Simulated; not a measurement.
# Au4In2Nd2, PBE +U: a self-consistent calculation at fixed positions

Program: an electronic-structure code (development build), plane waves with its own PAW datasets. The cell matches entry 1510425 of the Crystallography Open Database, at 1.037 times its volume per atom.

## Input

Lengths are in Å, energies in eV and positions fractional. Keys for the starting density, mixing and convergence are left out.

```yaml
crystal:
  lattice:
    - [3.55772295, 3.55772295, 7.1154459]
    - [7.1154459, 3.55772295, 3.55772295]
    - [3.55772295, 7.1154459, 3.55772295]
  atoms:
    - { symbol: Au, position: [0.125, 0.125, 0.125] }
    - { symbol: Au, position: [0.625, 0.625, 0.625] }
    - { symbol: Au, position: [0.375, 0.375, 0.375] }
    - { symbol: Au, position: [0.875, 0.875, 0.875] }
    - { symbol: In, position: [0.0, 0.0, 0.0] }
    - { symbol: In, position: [0.5, 0.5, 0.5] }
    - { symbol: Nd, position: [0.25, 0.25, 0.25], spin: 3.0 }
    - { symbol: Nd, position: [0.75, 0.75, 0.75], spin: -3.0 }
kpoints:
  mp_grid: { grid: [4, 4, 4], shift: [0.5, 0.5, 0.5] }
magnetization:
  spin_polarized: true
scf:
  occupations: { method: fermi_dirac }
hamiltonian:
  pseudopotentials: { kind: paw }
  xc: pbe
  hubbard:
    projectors: all-electron-ortho-atomic
    sites: [{ species: Nd, l: f, u: 7.86, j: 0.49 }]
basis:
  ecutwfc: 420
```

## Result

- Free energy: -78460.1670 eV per cell, -9807.5209 eV per atom (its zero depends on the PAW datasets)
- Energy extrapolated to zero smearing: -78460.1035 eV per cell
- Valence electrons: 130
- k-points at the start of the run: 10
- Spin: collinear
- Total spin moment of the cell: about 0.0 μB

Electrons near each atom are the smooth valence density's integral over a sphere (radii in Å: Au 1.40, In 1.40, Nd 1.40). The spheres may overlap, only waves up to 11 Å⁻¹ are summed, and the values aren't ionic charges. The spin moments are the program's own, from other spheres that don't overlap.

| Atom | Electrons | Spin moment, μB |
|---|---|---|
| Au 1 | 17.85 | 0.00 |
| Au 2 | 17.85 | 0.00 |
| Au 3 | 17.85 | 0.00 |
| Au 4 | 17.85 | 0.00 |
| In 5 | 11.42 | 0.00 |
| In 6 | 11.42 | 0.00 |
| Nd 7 | 11.47 | 3.03 |
| Nd 8 | 11.47 | -3.03 |

Long-wave Fourier components of the smooth valence density, as its integral over the cell times exp(-iG·r), in electrons:

| h k l | d, Å | Re | Im |
|---|---|---|---|
| 0 1 1 | 4.108 | 1.09 | 0.00 |
| 1 0 1 | 4.108 | 1.09 | 0.00 |
| 1 1 0 | 4.108 | 1.09 | 0.00 |
| 2 2 2 | 4.108 | 1.10 | 0.00 |
| 1 1 2 | 3.558 | -20.6 | 0.00 |
| 1 2 1 | 3.558 | -20.6 | 0.00 |
| 2 1 1 | 3.558 | -20.6 | 0.00 |
| 0 1 -1 | 2.516 | 61.6 | 0.00 |
| 1 0 -1 | 2.516 | 61.6 | 0.00 |
| 1 -1 0 | 2.516 | 61.6 | 0.00 |
| 3 2 3 | 2.516 | 61.6 | 0.00 |
| 3 3 2 | 2.516 | 61.6 | 0.00 |
| 2 3 3 | 2.516 | 61.6 | 0.00 |
| 0 0 2 | 2.145 | 3.06 | 0.00 |

This state isn't known to be the ground state. An open f shell has many self-consistent states, and a run often ends in a higher one.
